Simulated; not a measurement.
# Cr2K3EuO8, PBE: a self-consistent calculation at fixed positions

Program: an electronic-structure code (development build), plane waves with its own PAW datasets. The cell is a known structure type with other elements put in, then strained and with its atoms displaced. It was generated, and needn't be a real material.

## Input

Lengths are in Å, energies in eV and positions fractional. Keys for the starting density, mixing and convergence are left out.

```yaml
crystal:
  lattice:
    - [2.965213, 5.137782, 0.002451]
    - [-2.965471, 5.137931, 0.003487]
    - [-0.00133, 0.004402, 7.620048]
  atoms:
    - { symbol: Cr, position: [0.331553, 0.340986, 0.271942] }
    - { symbol: Cr, position: [0.671771, 0.665041, 0.729273] }
    - { symbol: K, position: [0.330781, 0.331292, 0.832684] }
    - { symbol: K, position: [0.672888, 0.665854, 0.171217] }
    - { symbol: K, position: [0.00084, 0.995823, 0.50149] }
    - { symbol: Eu, position: [0.998151, 0.00528, 0.005709] }
    - { symbol: O, position: [0.334692, 0.328312, 0.486072] }
    - { symbol: O, position: [0.668356, 0.66116, 0.509133] }
    - { symbol: O, position: [0.180105, 0.178087, 0.194972] }
    - { symbol: O, position: [0.635995, 0.180733, 0.192938] }
    - { symbol: O, position: [0.184125, 0.633914, 0.191228] }
    - { symbol: O, position: [0.362506, 0.807824, 0.801907] }
    - { symbol: O, position: [0.819296, 0.821465, 0.798905] }
    - { symbol: O, position: [0.819179, 0.355003, 0.807316] }
kpoints:
  mp_grid: { grid: [4, 4, 3], shift: [0.0, 0.0, 0.0] }
magnetization:
  spin_polarized: false
scf:
  occupations: { method: fermi_dirac }
  lower_state_search: "off"
hamiltonian:
  pseudopotentials: { kind: paw }
  xc: pbe
basis:
  ecutwfc: 420
```

## Result

- Free energy: -24678.8642 eV per cell, -1762.7760 eV per atom (its zero depends on the PAW datasets)
- Energy extrapolated to zero smearing: -24678.3726 eV per cell
- Valence electrons: 120
- k-points at the start of the run: 26
- Spin: not polarised

Electrons near each atom are the smooth valence density's integral over a sphere (radii in Å: Cr 1.40, K 1.40, Eu 1.40, O 0.95). The spheres may overlap, only waves up to 11 Å⁻¹ are summed, and the values aren't ionic charges.

| Atom | Electrons |
|---|---|
| Cr 1 | 16.69 |
| Cr 2 | 16.44 |
| K 3 | 7.85 |
| K 4 | 7.85 |
| K 5 | 7.81 |
| Eu 6 | 14.82 |
| O 7 | 5.68 |
| O 8 | 5.64 |
| O 9 | 5.70 |
| O 10 | 5.73 |
| O 11 | 5.78 |
| O 12 | 5.71 |
| O 13 | 5.74 |
| O 14 | 5.71 |

Long-wave Fourier components of the smooth valence density, as its integral over the cell times exp(-iG·r), in electrons:

| h k l | d, Å | Re | Im |
|---|---|---|---|
| 0 0 1 | 7.620 | 11.6 | -0.56 |
| 1 1 0 | 5.138 | -1.30 | 0.33 |
| 0 1 0 | 5.137 | -2.35 | -0.39 |
| 1 0 0 | 5.136 | -1.04 | 0.30 |
| 1 1 1 | 4.262 | 30.4 | -0.33 |
| 0 1 1 | 4.261 | -10.0 | -0.79 |
| 1 0 1 | 4.260 | -10.1 | -0.12 |
| 1 0 -1 | 4.259 | 30.6 | 0.03 |
| 1 1 -1 | 4.258 | -9.68 | 0.08 |
| 0 1 -1 | 4.258 | 30.1 | -0.95 |
| 0 0 2 | 3.810 | -22.5 | -0.97 |
| 1 1 2 | 3.062 | 14.1 | -1.01 |
| 0 1 2 | 3.061 | 28.2 | -2.19 |
| 1 0 2 | 3.061 | 27.3 | -1.36 |

This state isn't known to be the ground state.
